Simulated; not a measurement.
# PbTiO3, a composed functional: a self-consistent calculation at fixed positions

Program: an electronic-structure code (development build), plane waves with its own PAW datasets. The cell is strained, with displaced atoms. It was generated, and needn't be a real material.

## Input

Lengths are in Å, energies in eV and positions fractional. Keys for the starting density, mixing and convergence are left out.

```yaml
crystal:
  lattice:
    - [3.840271, 0.017683, -0.001099]
    - [0.017683, 3.833182, 0.047717]
    - [-0.001165, 0.050606, 4.111453]
  atoms:
    - { symbol: Pb, position: [0.03947, 0.000692, 0.059406], spin: 0.0 }
    - { symbol: Ti, position: [0.555567, 0.487452, 0.536068], spin: 1.0 }
    - { symbol: O, position: [0.50679, 0.534803, 0.062224], spin: 0.0 }
    - { symbol: O, position: [0.469149, 0.986984, 0.57196], spin: 0.0 }
    - { symbol: O, position: [0.998405, 0.528583, 0.632625], spin: 0.0 }
kpoints:
  mp_grid: { grid: [3, 3, 3], shift: [0, 0, 0] }
magnetization:
  spin_polarized: true
scf:
  occupations: { method: fermi_dirac }
hamiltonian:
  pseudopotentials: { kind: paw }
  xc:
    exchange: pbe
    correlation: pbe
    exx: { coeff: 0.406, omega: 0.135 }
basis:
  ecutwfc: 420
```

## Result

The hybrid ran on the mesh above. Its free energy and density were then corrected to a 5×5×5 mesh, by adding the change that a PBE run showed between the two meshes.

- Free energy: -16116.1195 eV per cell, -3223.2239 eV per atom (its zero depends on the PAW datasets)
- Valence electrons: 44
- k-points at the start of the run: 14
- Spin: collinear, with every site's spin moment under 0.01 μB

Electrons near each atom are the smooth valence density's integral over a sphere (radii in Å: Pb 1.40, Ti 1.40, O 0.95). The spheres may overlap, only waves up to 11 Å⁻¹ are summed, and the values aren't ionic charges.

| Atom | Electrons |
|---|---|
| Pb 1 | 11.78 |
| Ti 2 | 11.95 |
| O 3 | 5.73 |
| O 4 | 5.79 |
| O 5 | 5.81 |

Long-wave Fourier components of the smooth valence density, as the integral over the cell of the density times exp(-iG·r), in electrons:

| h k l | d, Å | Re | Im |
|---|---|---|---|
| 0 0 1 | 4.111 | -2.90 | 2.59 |
| 1 0 0 | 3.840 | -3.99 | -0.06 |
| 0 1 0 | 3.832 | -4.05 | 1.74 |
| 0 1 1 | 2.838 | 7.83 | -3.23 |
| 1 0 -1 | 2.807 | 10.1 | -2.06 |
| 1 0 1 | 2.805 | 8.53 | -3.77 |
| 0 1 -1 | 2.769 | 8.15 | 4.13 |
| 1 1 0 | 2.725 | 8.60 | -5.00 |
| 1 -1 0 | 2.700 | 8.18 | -4.81 |
| 1 1 1 | 2.289 | 7.96 | -6.42 |
| 1 -1 -1 | 2.276 | 7.82 | 8.82 |
| 1 1 -1 | 2.254 | 8.77 | 5.96 |
| 1 -1 1 | 2.238 | 9.60 | -3.77 |
| 0 0 2 | 2.055 | 11.6 | -13.2 |

This state isn't known to be the ground state. A hybrid can settle in a wrong state on a partly filled d or f shell, so these values are doubtful.
